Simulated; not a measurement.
# ScSi, r2SCAN: a self-consistent calculation at fixed positions

Program: an electronic-structure code (development build), plane waves with its own PAW datasets. The cell is a crystal's, with a point defect. It was generated, and needn't be a real material.

## Input

Lengths are in Å, energies in eV and positions fractional. Keys for the starting density, mixing and convergence are left out.

```yaml
crystal:
  lattice:
    - [1.814028, 3.116501, 0.01472]
    - [-1.862205, 3.144316, 0.009862]
    - [0.005137, 0.015007, 3.818082]
  atoms:
    - { symbol: Sc, position: [0.039534, 0.070388, 0.971196] }
    - { symbol: Si, position: [0.247001, 0.373693, 0.514768] }
kpoints:
  mp_grid: { grid: [6, 6, 5], shift: [0.0, 0.5, 0.0] }
magnetization:
  spin_polarized: false
scf:
  occupations: { method: fermi_dirac }
  lower_state_search: "off"
hamiltonian:
  pseudopotentials: { kind: paw }
  xc: r2scan
basis:
  ecutwfc: 500
```

## Result

- Free energy: -2779.5798 eV per cell, -1389.7899 eV per atom (its zero depends on the PAW datasets)
- Energy extrapolated to zero smearing: -2779.5521 eV per cell
- Valence electrons: 15
- k-points at the start of the run: 90
- Spin: not polarised

Electrons near each atom are the smooth valence density's integral over a sphere (radii in Å: Sc 1.40, Si 1.40). The spheres may overlap, only waves up to 11 Å⁻¹ are summed, and the values aren't ionic charges.

| Atom | Electrons |
|---|---|
| Sc 1 | 9.58 |
| Si 2 | 3.28 |

Long-wave Fourier components of the smooth valence density, as its integral over the cell times exp(-iG·r), in electrons:

| h k l | d, Å | Re | Im |
|---|---|---|---|
| 0 0 1 | 3.818 | 5.45 | 1.56 |
| 0 1 0 | 3.191 | 5.10 | -3.84 |
| 1 0 0 | 3.149 | 6.49 | -2.98 |
| 1 1 0 | 3.130 | 4.07 | -3.33 |
| 0 1 1 | 2.450 | 5.32 | -1.13 |
| 0 1 -1 | 2.447 | 4.40 | -2.73 |
| 1 0 1 | 2.437 | 5.21 | 0.02 |
| 1 1 1 | 2.430 | 4.76 | -2.70 |
| 1 0 -1 | 2.422 | 4.62 | -1.81 |
| 1 1 -1 | 2.411 | 3.60 | -3.93 |
| 0 0 2 | 1.909 | 3.33 | 1.34 |
| 1 -1 0 | 1.838 | 3.69 | 0.72 |
| 1 2 0 | 1.827 | 1.41 | -3.20 |
| 2 1 0 | 1.803 | 2.03 | -2.89 |

This state isn't known to be the ground state.
